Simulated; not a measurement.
# N8, PBE0: a self-consistent calculation at fixed positions

Program: an electronic-structure code (development build), plane waves with its own PAW datasets. The cell is strained, with displaced atoms. It was generated, and needn't be a real material.

## Input

Lengths are in Å, energies in eV and positions fractional. Keys for the starting density, mixing and convergence are left out.

```yaml
crystal:
  lattice:
    - [5.90680989, -0.01367001, 0.03592681]
    - [-0.01367001, 5.6563172, 0.03523454]
    - [0.03592681, 0.03523454, 5.70124825]
  atoms:
    - { symbol: "N", position: [0.05859719, 0.05679715, 0.04582422] }
    - { symbol: "N", position: [0.44774709, 0.9276914, 0.5488219] }
    - { symbol: "N", position: [0.55837315, 0.43313304, 0.95983841] }
    - { symbol: "N", position: [0.94198907, 0.56761575, 0.46337394] }
    - { symbol: "N", position: [0.93286329, 0.96336213, 0.95536524] }
    - { symbol: "N", position: [0.5601013, 0.04356436, 0.44009388] }
    - { symbol: "N", position: [0.44184791, 0.55161656, 0.05240025] }
    - { symbol: "N", position: [0.03715679, 0.46199918, 0.55704891] }
kpoints:
  mp_grid: { grid: [2, 2, 2], shift: [0, 0, 0] }
magnetization:
  spin_polarized: false
scf:
  occupations: { method: fermi_dirac, width: 0.026 }
hamiltonian:
  pseudopotentials: { kind: paw }
  xc: pbe0
basis:
  ecutwfc: 420
```

## Result

The hybrid ran on the mesh above. Its free energy and density were then corrected to a 3×3×3 mesh, by adding the change that a PBE run showed between the two meshes.

- Free energy: -3069.9799 eV per cell, -383.7475 eV per atom (its zero depends on the PAW datasets)
- Valence electrons: 40
- k-points at the start of the run: 8
- Spin: not polarised

Electrons near each atom are the smooth valence density's integral over a sphere (radii in Å: N 1.02). The spheres may overlap, only waves up to 11 Å⁻¹ are summed, and the values aren't ionic charges.

| Atom | Electrons |
|---|---|
| N 1 | 5.72 |
| N 2 | 5.50 |
| N 3 | 5.54 |
| N 4 | 6.03 |
| N 5 | 5.72 |
| N 6 | 5.50 |
| N 7 | 5.54 |
| N 8 | 6.03 |

Long-wave Fourier components of the smooth valence density, as its integral over the cell times exp(-iG·r), in electrons:

| h k l | d, Å | Re | Im |
|---|---|---|---|
| 1 0 0 | 5.906 | 0.07 | 0.98 |
| 0 0 1 | 5.701 | 0.18 | -0.10 |
| 0 1 0 | 5.656 | 0.12 | 0.59 |
| 1 0 1 | 4.128 | -0.42 | 0.52 |
| 1 -1 0 | 4.095 | -0.49 | 0.35 |
| 1 0 -1 | 4.077 | -0.23 | -1.37 |
| 1 1 0 | 4.075 | 0.09 | -0.01 |
| 0 1 1 | 4.040 | 0.44 | -2.70 |
| 0 1 -1 | 3.990 | 0.49 | -1.63 |
| 1 1 1 | 3.343 | 23.8 | -0.07 |
| 1 -1 -1 | 3.326 | 23.4 | 1.10 |
| 1 -1 1 | 3.325 | 23.3 | -0.13 |
| 1 1 -1 | 3.288 | 22.9 | 0.70 |
| 2 0 0 | 2.953 | 19.1 | 0.69 |

This state isn't known to be the ground state.
